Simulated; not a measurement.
# Li4Si2Ba2, a composed functional: a self-consistent calculation at fixed positions

Program: an electronic-structure code (development build), plane waves with its own PAW datasets. The cell is a slab in vacuum. It was generated, and needn't be a real material.

## Input

Lengths are in Å, energies in eV and positions fractional. Keys for the starting density, mixing and convergence are left out.

```yaml
crystal:
  lattice:
    - [6.253037, 0.0, 0.0]
    - [0.052587, 4.848079, 0.0]
    - [0.0, 0.0, 17.461322]
  atoms:
    - { symbol: Li, position: [0.598233, 0.947416, 0.050836] }
    - { symbol: Li, position: [0.556935, 0.999903, 0.236227] }
    - { symbol: Li, position: [0.375486, 0.470326, 0.052515] }
    - { symbol: Li, position: [0.386793, 0.491705, 0.244812] }
    - { symbol: Si, position: [0.287743, 0.006783, 0.14098] }
    - { symbol: Si, position: [0.650006, 0.428418, 0.333516] }
    - { symbol: Ba, position: [0.102264, 0.989955, 0.345055] }
    - { symbol: Ba, position: [0.898887, 0.509022, 0.136447] }
kpoints:
  mp_grid: { grid: [3, 4, 1], shift: [0.0, 0.5, 0.0] }
magnetization:
  spin_polarized: false
scf:
  occupations: { method: fermi_dirac, width: 0.1175 }
hamiltonian:
  pseudopotentials: { kind: paw }
  xc: { exchange: b88, correlation: lda }
basis:
  ecutwfc: 420
```

## Result

- Free energy: -14210.8165 eV per cell, -1776.3521 eV per atom (its zero depends on the PAW datasets)
- Energy extrapolated to zero smearing: -14210.6624 eV per cell
- Valence electrons: 40
- k-points at the start of the run: 6
- Spin: not polarised

Electrons near each atom are the smooth valence density's integral over a sphere (radii in Å: Li 1.40, Si 1.40, Ba 1.40). The spheres may overlap, only waves up to 11 Å⁻¹ are summed, and the values aren't ionic charges.

| Atom | Electrons |
|---|---|
| Li 1 | 2.56 |
| Li 2 | 2.75 |
| Li 3 | 2.47 |
| Li 4 | 2.79 |
| Si 5 | 3.12 |
| Si 6 | 2.97 |
| Ba 7 | 7.32 |
| Ba 8 | 7.37 |

Long-wave Fourier components of the smooth valence density, as the integral over the cell of the density times exp(-iG·r), in electrons:

| h k l | d, Å | Re | Im |
|---|---|---|---|
| 0 0 1 | 17.461 | 7.29 | -29.3 |
| 0 0 2 | 8.731 | -8.06 | -4.91 |
| 1 0 0 | 6.253 | 0.85 | -1.49 |
| 1 0 1 | 5.887 | -4.09 | 0.17 |
| 1 0 -1 | 5.887 | -1.41 | 2.94 |
| 0 0 3 | 5.820 | 3.12 | -6.03 |
| 1 0 2 | 5.083 | 1.84 | 2.44 |
| 1 0 -2 | 5.083 | -3.07 | -0.68 |
| 0 1 0 | 4.848 | 0.08 | -0.40 |
| 0 1 1 | 4.671 | -4.84 | 0.54 |
| 0 1 -1 | 4.671 | -3.72 | 1.13 |
| 0 0 4 | 4.365 | -7.60 | -6.69 |
| 1 0 3 | 4.260 | -0.96 | -6.33 |
| 1 0 -3 | 4.260 | -1.79 | 1.58 |

This state isn't known to be the ground state.
